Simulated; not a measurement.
# Sr8H16, r2SCAN: a self-consistent calculation at fixed positions

Program: an electronic-structure code (development build), plane waves with its own PAW datasets. The cell is a slab in vacuum. It was generated, and needn't be a real material.

## Input

Lengths are in Å, energies in eV and positions fractional. Keys for the starting density, mixing and convergence are left out.

```yaml
crystal:
  lattice:
    - [6.598366, 0.0, 0.0]
    - [-0.06271, -7.157919, 0.0]
    - [0.0, 0.0, 16.783938]
  atoms:
    - { symbol: Sr, position: [0.228442, 0.013221, 0.060171] }
    - { symbol: Sr, position: [0.194272, 0.996337, 0.282995] }
    - { symbol: Sr, position: [0.737326, 0.967725, 0.171082] }
    - { symbol: Sr, position: [0.699606, 0.950649, 0.402488] }
    - { symbol: Sr, position: [0.231567, 0.502925, 0.178787] }
    - { symbol: Sr, position: [0.192399, 0.489377, 0.401084] }
    - { symbol: Sr, position: [0.739922, 0.486414, 0.052571] }
    - { symbol: Sr, position: [0.688308, 0.475094, 0.292792] }
    - { symbol: H, position: [0.234345, 0.439678, 0.061217] }
    - { symbol: H, position: [0.190206, 0.409626, 0.293858] }
    - { symbol: H, position: [0.732476, 0.566173, 0.173438] }
    - { symbol: H, position: [0.674717, 0.54214, 0.409428] }
    - { symbol: H, position: [0.221464, 0.913112, 0.173404] }
    - { symbol: H, position: [0.186375, 0.903444, 0.410443] }
    - { symbol: H, position: [0.736531, 0.052746, 0.060502] }
    - { symbol: H, position: [0.677357, 0.053722, 0.285059] }
    - { symbol: H, position: [0.991239, 0.728699, 0.058742] }
    - { symbol: H, position: [0.935426, 0.732837, 0.286409] }
    - { symbol: H, position: [0.976078, 0.234726, 0.176894] }
    - { symbol: H, position: [0.931926, 0.217843, 0.405497] }
    - { symbol: H, position: [0.471332, 0.23713, 0.177209] }
    - { symbol: H, position: [0.446285, 0.211556, 0.407413] }
    - { symbol: H, position: [0.504785, 0.77107, 0.059769] }
    - { symbol: H, position: [0.444487, 0.730599, 0.295365] }
kpoints:
  mp_grid: { grid: [3, 3, 1], shift: [0.0, 0.5, 0.0] }
magnetization:
  spin_polarized: false
scf:
  occupations: { method: fermi_dirac, width: 0.1007 }
  lower_state_search: "off"
hamiltonian:
  pseudopotentials: { kind: paw }
  xc: r2scan
basis:
  ecutwfc: 500
```

## Result

- Free energy: -28701.1362 eV per cell, -1195.8807 eV per atom (its zero depends on the PAW datasets)
- Energy extrapolated to zero smearing: -28701.1362 eV per cell
- Valence electrons: 96
- k-points at the start of the run: 5
- Spin: not polarised

Electrons near each atom are the smooth valence density's integral over a sphere (radii in Å: Sr 1.40, H 0.66). The spheres may overlap, only waves up to 11 Å⁻¹ are summed, and the values aren't ionic charges.

| Atom | Electrons |
|---|---|
| Sr 1 | 8.01 |
| Sr 2 | 8.10 |
| Sr 3 | 8.14 |
| Sr 4 | 8.00 |
| Sr 5 | 8.11 |
| Sr 6 | 8.05 |
| Sr 7 | 7.99 |
| Sr 8 | 8.10 |
| H 9 | 0.64 |
| H 10 | 0.76 |
| H 11 | 0.71 |
| H 12 | 0.65 |
| H 13 | 0.75 |
| H 14 | 0.61 |
| H 15 | 0.65 |
| H 16 | 0.71 |
| H 17 | 0.63 |
| H 18 | 0.63 |
| H 19 | 0.63 |
| H 20 | 0.62 |
| H 21 | 0.62 |
| H 22 | 0.61 |
| H 23 | 0.62 |
| H 24 | 0.63 |

Long-wave Fourier components of the smooth valence density, as the integral over the cell of the density times exp(-iG·r), in electrons:

| h k l | d, Å | Re | Im |
|---|---|---|---|
| 0 0 1 | 16.784 | 7.72 | -65.3 |
| 0 0 2 | 8.392 | -8.04 | -1.45 |
| 0 1 0 | 7.158 | -0.04 | 1.53 |
| 1 0 0 | 6.598 | 0.79 | 0.24 |
| 0 1 1 | 6.584 | 1.79 | -0.21 |
| 0 1 -1 | 6.584 | -0.32 | 0.15 |
| 1 0 1 | 6.141 | 0.24 | -0.30 |
| 1 0 -1 | 6.141 | 1.36 | 0.50 |
| 0 0 3 | 5.595 | 7.76 | -18.7 |
| 0 1 2 | 5.446 | -0.14 | -1.98 |
| 0 1 -2 | 5.446 | -0.14 | 1.80 |
| 1 0 2 | 5.187 | -0.45 | 0.70 |
| 1 0 -2 | 5.187 | 0.96 | 2.54 |
| 1 -1 0 | 4.873 | 2.85 | 0.40 |

This state isn't known to be the ground state.
